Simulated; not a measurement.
# NSH2F, BLYP: a self-consistent calculation at fixed positions

Program: an electronic-structure code (development build), plane waves with its own PAW datasets. The system is an isolated atom, molecule or cluster in a periodic box.

## Input

Lengths are in Å, energies in eV and positions fractional. Keys for the starting density, mixing and convergence are left out.

```yaml
crystal:
  lattice:
    - [12.220619, 0.0, 0.0]
    - [0.0, 11.882566, 0.0]
    - [0.0, 0.0, 11.609481]
  atoms:
    - { symbol: "N", position: [0.54613728, 0.523841488, 0.521671401] }
    - { symbol: S, position: [0.458415764, 0.409119182, 0.542673126] }
    - { symbol: H, position: [0.602198067, 0.517444108, 0.581257262] }
    - { symbol: H, position: [0.501298047, 0.590880818, 0.536048001] }
    - { symbol: F, position: [0.397801933, 0.416055953, 0.418742738] }
kpoints:
  mp_grid: { grid: [1, 1, 1], shift: [0.0, 0.0, 0.0] }
magnetization:
  spin_polarized: false
scf:
  occupations: { method: fixed }
  lower_state_search: "off"
hamiltonian:
  pseudopotentials: { kind: paw }
  xc: blyp
basis:
  ecutwfc: 420
```

## Result

- Free energy: -2133.2543 eV per cell, -426.6509 eV per atom (its zero depends on the PAW datasets)
- Valence electrons: 20
- k-points at the start of the run: 1
- Spin: not polarised

Electrons near each atom are the smooth valence density's integral over a sphere (radii in Å: N 1.02, S 1.32, H 0.66, F 0.96). The spheres may overlap, only waves up to 11 Å⁻¹ are summed, and the values aren't ionic charges.

| Atom | Electrons |
|---|---|
| N 1 | 5.40 |
| S 2 | 6.04 |
| H 3 | 1.03 |
| H 4 | 1.04 |
| F 5 | 6.75 |

Long-wave Fourier components of the smooth valence density, as its integral over the cell times exp(-iG·r), in electrons:

| h k l | d, Å | Re | Im |
|---|---|---|---|
| 1 0 0 | 12.221 | -17.4 | -3.68 |
| 0 1 0 | 11.883 | -17.3 | -5.28 |
| 0 0 1 | 11.610 | -18.0 | -0.70 |
| 1 1 0 | 8.519 | 12.0 | 7.19 |
| 1 -1 0 | 8.519 | 18.1 | -1.50 |
| 1 0 1 | 8.417 | 13.7 | 3.27 |
| 1 0 -1 | 8.417 | 17.7 | 2.81 |
| 0 1 1 | 8.304 | 14.5 | 5.11 |
| 0 1 -1 | 8.304 | 16.8 | 4.00 |
| 1 1 1 | 6.868 | -8.38 | -5.49 |
| 1 1 -1 | 6.868 | -13.6 | -6.67 |
| 1 -1 1 | 6.868 | -15.4 | 0.51 |
| 1 -1 -1 | 6.868 | -17.2 | 2.35 |
| 2 0 0 | 6.110 | 10.9 | 5.37 |

This state isn't known to be the ground state.
